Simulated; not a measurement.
# Al2C6, r2SCAN: a self-consistent calculation at fixed positions

Program: an electronic-structure code (development build), plane waves with its own PAW datasets. The cell is a known structure type with other elements put in, at an estimated volume. It was generated, and needn't be a real material.

## Input

Lengths are in Å, energies in eV and positions fractional. Keys for the starting density, mixing and convergence are left out.

```yaml
crystal:
  lattice:
    - [4.302973, 0.0, 0.0]
    - [-2.151486, 3.726484, 0.0]
    - [-2.151486, 1.242161, 3.815364]
  atoms:
    - { symbol: Al, position: [0.0, 0.0, 0.0] }
    - { symbol: Al, position: [0.5, 0.5, 0.5] }
    - { symbol: C, position: [0.88, 0.75, 0.75] }
    - { symbol: C, position: [0.25, 0.38, 0.75] }
    - { symbol: C, position: [0.62, 0.12, 0.75] }
    - { symbol: C, position: [0.12, 0.25, 0.25] }
    - { symbol: C, position: [0.75, 0.62, 0.25] }
    - { symbol: C, position: [0.38, 0.88, 0.25] }
kpoints:
  mp_grid: { grid: [5, 5, 5], shift: [0.0, 0.0, 0.0] }
magnetization:
  spin_polarized: false
scf:
  occupations: { method: fermi_dirac }
  lower_state_search: "off"
hamiltonian:
  pseudopotentials: { kind: paw }
  xc: r2scan
basis:
  ecutwfc: 500
```

## Result

- Free energy: -2551.1250 eV per cell, -318.8906 eV per atom (its zero depends on the PAW datasets)
- Energy extrapolated to zero smearing: -2551.0681 eV per cell
- Valence electrons: 30
- k-points at the start of the run: 19
- Spin: not polarised

Electrons near each atom are the smooth valence density's integral over a sphere (radii in Å: Al 1.40, C 1.06). The spheres may overlap, only waves up to 11 Å⁻¹ are summed, and the values aren't ionic charges.

| Atom | Electrons |
|---|---|
| Al 1 | 7.03 |
| Al 2 | 7.03 |
| C 3 | 3.79 |
| C 4 | 3.79 |
| C 5 | 3.79 |
| C 6 | 3.79 |
| C 7 | 3.79 |
| C 8 | 3.79 |

Long-wave Fourier components of the smooth valence density, as its integral over the cell times exp(-iG·r), in electrons:

| h k l | d, Å | Re | Im |
|---|---|---|---|
| 0 1 1 | 3.123 | 3.52 | 0.00 |
| 1 0 -1 | 3.123 | 3.52 | 0.00 |
| 1 -1 0 | 3.123 | 3.52 | 0.00 |
| 1 -1 -2 | 2.270 | -0.88 | 0.00 |
| 0 1 -1 | 2.270 | -0.88 | 0.00 |
| 1 0 1 | 2.270 | -0.88 | 0.00 |
| 1 1 0 | 2.151 | -3.88 | 0.00 |
| 1 -2 -1 | 2.151 | -3.88 | 0.00 |
| 2 -1 -1 | 2.151 | -3.88 | 0.00 |
| 0 0 2 | 1.908 | -6.58 | 0.00 |
| 1 1 -1 | 1.874 | 4.90 | 0.00 |
| 1 1 1 | 1.874 | -4.90 | 0.00 |
| 1 -2 0 | 1.874 | -4.90 | 0.00 |
| 1 -2 -2 | 1.874 | 4.90 | 0.00 |

This state isn't known to be the ground state.
